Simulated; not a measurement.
# BiCl2, r2SCAN0: a self-consistent calculation at fixed positions

Program: an electronic-structure code (development build), plane waves with its own PAW datasets. The system is an isolated atom, molecule or cluster in a periodic box.

## Input

Lengths are in Å, energies in eV and positions fractional. Keys for the starting density, mixing and convergence are left out.

```yaml
crystal:
  lattice:
    - [15.70369, 0.0, 0.0]
    - [0.0, 15.70369, 0.0]
    - [0.0, 0.0, 15.70369]
  atoms:
    - { symbol: Bi, position: [0.5, 0.5, 0.5] }
    - { symbol: Cl, position: [0.5, 0.5, 0.65018016] }
    - { symbol: Cl, position: [0.5, 0.5, 0.34981984] }
kpoints:
  mp_grid: { grid: [1, 1, 1], shift: [0, 0, 0] }
magnetization:
  spin_polarized: false
scf:
  occupations: { method: fermi_dirac, width: 0.0406 }
hamiltonian:
  pseudopotentials: { kind: paw }
  xc: r2scan0
basis:
  ecutwfc: 500
```

## Result

- Free energy: -14574.0169 eV per cell, -4858.0056 eV per atom (its zero depends on the PAW datasets)
- Valence electrons: 29
- k-points at the start of the run: 1
- Spin: not polarised

Electrons near each atom are the smooth valence density's integral over a sphere (radii in Å: Bi 1.40, Cl 1.28). The spheres may overlap, only waves up to 11 Å⁻¹ are summed, and the values aren't ionic charges.

| Atom | Electrons |
|---|---|
| Bi 1 | 12.75 |
| Cl 2 | 6.26 |
| Cl 3 | 6.26 |

Long-wave Fourier components of the smooth valence density, as its integral over the cell times exp(-iG·r), in electrons:

| h k l | d, Å | Re | Im |
|---|---|---|---|
| 0 0 1 | 15.704 | -22.4 | 0.00 |
| 0 1 0 | 15.704 | -28.2 | 0.00 |
| 1 0 0 | 15.704 | -28.2 | 0.00 |
| 0 1 1 | 11.104 | 21.8 | 0.00 |
| 0 1 -1 | 11.104 | 21.8 | 0.00 |
| 1 0 1 | 11.104 | 21.8 | 0.00 |
| 1 0 -1 | 11.104 | 21.8 | 0.00 |
| 1 1 0 | 11.104 | 27.5 | 0.00 |
| 1 -1 0 | 11.104 | 27.5 | 0.00 |
| 1 1 1 | 9.066 | -21.2 | 0.00 |
| 1 1 -1 | 9.066 | -21.2 | 0.00 |
| 1 -1 1 | 9.066 | -21.2 | 0.00 |
| 1 -1 -1 | 9.066 | -21.2 | 0.00 |
| 0 0 2 | 7.852 | 8.92 | 0.00 |

This state isn't known to be the ground state.
